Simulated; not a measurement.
# TaPd3HgO2, PBE: a self-consistent calculation at fixed positions

Program: an electronic-structure code (development build), plane waves with its own PAW datasets. The cell is a stack of two films. It was generated, and needn't be a real material.

## Input

Lengths are in Å, energies in eV and positions fractional. Keys for the starting density, mixing and convergence are left out.

```yaml
crystal:
  lattice:
    - [3.599612, -0.121355, 0.057278]
    - [0.226146, 3.602505, 0.01476]
    - [0.122747, 0.019987, 7.64436]
  atoms:
    - { symbol: Ta, position: [0.083013, 0.29444, 0.131847] }
    - { symbol: Pd, position: [0.582975, 0.804436, 0.133581] }
    - { symbol: Pd, position: [0.086587, 0.838199, 0.411036] }
    - { symbol: Pd, position: [0.601828, 0.345592, 0.409937] }
    - { symbol: Hg, position: [0.151845, 0.5132, 0.663915] }
    - { symbol: O, position: [0.02261, 0.819103, 0.849495] }
    - { symbol: O, position: [0.57593, 0.888455, 0.847247] }
kpoints:
  mp_grid: { grid: [5, 5, 3], shift: [0.0, 0.0, 0.0] }
magnetization:
  spin_polarized: false
scf:
  occupations: { method: fermi_dirac, width: 0.0771 }
  lower_state_search: "off"
hamiltonian:
  pseudopotentials: { kind: paw }
  xc: pbe
basis:
  ecutwfc: 420
```

## Result

- Free energy: -45789.6124 eV per cell, -6541.3732 eV per atom (its zero depends on the PAW datasets)
- Energy extrapolated to zero smearing: -45789.5899 eV per cell
- Valence electrons: 99
- k-points at the start of the run: 38
- Spin: not polarised

Electrons near each atom are the smooth valence density's integral over a sphere (radii in Å: Ta 1.40, Pd 1.40, Hg 1.40, O 0.95). The spheres may overlap, only waves up to 11 Å⁻¹ are summed, and the values aren't ionic charges.

| Atom | Electrons |
|---|---|
| Ta 1 | 11.23 |
| Pd 2 | 17.76 |
| Pd 3 | 17.89 |
| Pd 4 | 17.69 |
| Hg 5 | 19.24 |
| O 6 | 5.66 |
| O 7 | 5.46 |

Long-wave Fourier components of the smooth valence density, as its integral over the cell times exp(-iG·r), in electrons:

| h k l | d, Å | Re | Im |
|---|---|---|---|
| 0 0 1 | 7.641 | -12.4 | -13.6 |
| 0 0 2 | 3.821 | -0.74 | -0.87 |
| 0 1 0 | 3.608 | -6.72 | 13.8 |
| 1 0 0 | 3.599 | 4.66 | -6.38 |
| 1 0 1 | 3.296 | 3.35 | 17.4 |
| 0 1 1 | 3.271 | 8.87 | -1.84 |
| 0 1 -1 | 3.254 | 14.7 | 14.7 |
| 1 0 -1 | 3.217 | -17.8 | -2.59 |
| 1 0 2 | 2.662 | -9.78 | 3.09 |
| 0 1 2 | 2.632 | 2.49 | 9.16 |
| 0 1 -2 | 2.614 | 3.90 | -14.3 |
| 1 1 0 | 2.586 | 0.04 | 9.36 |
| 1 0 -2 | 2.579 | 5.23 | 4.24 |
| 0 0 3 | 2.547 | -6.74 | -26.1 |

This state isn't known to be the ground state.
